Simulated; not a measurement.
# Os4B8, PBE: a self-consistent calculation at fixed positions

Program: an electronic-structure code (development build), plane waves with its own PAW datasets. The cell is strained, with displaced atoms. It was generated, and needn't be a real material.

## Input

Lengths are in Å, energies in eV and positions fractional. Keys for the starting density, mixing and convergence are left out.

```yaml
crystal:
  lattice:
    - [4.732457, -0.015615, 0.033305]
    - [-0.019148, 5.859834, 0.019434]
    - [0.029124, 0.013858, 4.132368]
  atoms:
    - { symbol: Os, position: [0.246697, 0.135677, 0.156127] }
    - { symbol: Os, position: [0.258327, 0.626073, 0.152198] }
    - { symbol: Os, position: [0.749337, 0.382114, 0.854117] }
    - { symbol: Os, position: [0.741156, 0.872643, 0.841227] }
    - { symbol: B, position: [0.056565, 0.129432, 0.621852] }
    - { symbol: B, position: [0.060729, 0.626594, 0.621804] }
    - { symbol: B, position: [0.442583, 0.120531, 0.615402] }
    - { symbol: B, position: [0.438424, 0.626173, 0.643567] }
    - { symbol: B, position: [0.557259, 0.376372, 0.364299] }
    - { symbol: B, position: [0.563898, 0.874251, 0.369184] }
    - { symbol: B, position: [0.938252, 0.381545, 0.351409] }
    - { symbol: B, position: [0.945873, 0.889948, 0.349699] }
kpoints:
  mp_grid: { grid: [4, 3, 4], shift: [0.0, 0.0, 0.0] }
magnetization:
  spin_polarized: false
scf:
  occupations: { method: fermi_dirac }
  lower_state_search: "off"
hamiltonian:
  pseudopotentials: { kind: paw }
  xc: pbe
basis:
  ecutwfc: 420
```

## Result

- Free energy: -46787.5769 eV per cell, -3898.9647 eV per atom (its zero depends on the PAW datasets)
- Energy extrapolated to zero smearing: -46787.5292 eV per cell
- Valence electrons: 88
- k-points at the start of the run: 26
- Spin: not polarised

Electrons near each atom are the smooth valence density's integral over a sphere (radii in Å: Os 1.40, B 1.15). The spheres may overlap, only waves up to 11 Å⁻¹ are summed, and the values aren't ionic charges.

| Atom | Electrons |
|---|---|
| Os 1 | 15.32 |
| Os 2 | 15.28 |
| Os 3 | 15.22 |
| Os 4 | 15.26 |
| B 5 | 3.28 |
| B 6 | 3.26 |
| B 7 | 3.30 |
| B 8 | 3.34 |
| B 9 | 3.32 |
| B 10 | 3.32 |
| B 11 | 3.32 |
| B 12 | 3.28 |

Long-wave Fourier components of the smooth valence density, as the integral over the cell of the density times exp(-iG·r), in electrons:

| h k l | d, Å | Re | Im |
|---|---|---|---|
| 0 1 0 | 5.860 | -1.08 | -0.01 |
| 1 0 0 | 4.732 | -1.11 | 0.02 |
| 0 0 1 | 4.132 | 16.0 | -0.70 |
| 1 -1 0 | 3.693 | 1.04 | 1.16 |
| 1 1 0 | 3.670 | -0.60 | -1.02 |
| 0 1 1 | 3.388 | -2.70 | -0.03 |
| 0 1 -1 | 3.366 | 0.03 | -0.28 |
| 1 0 1 | 3.134 | -28.3 | -0.17 |
| 1 0 -1 | 3.091 | 27.2 | 0.86 |
| 0 2 0 | 2.930 | -0.44 | 0.03 |
| 1 1 1 | 2.765 | 0.53 | -1.46 |
| 1 -1 1 | 2.763 | 0.19 | -0.32 |
| 1 -1 -1 | 2.744 | -0.08 | 0.66 |
| 1 1 -1 | 2.723 | 0.15 | 0.03 |

This state isn't known to be the ground state.
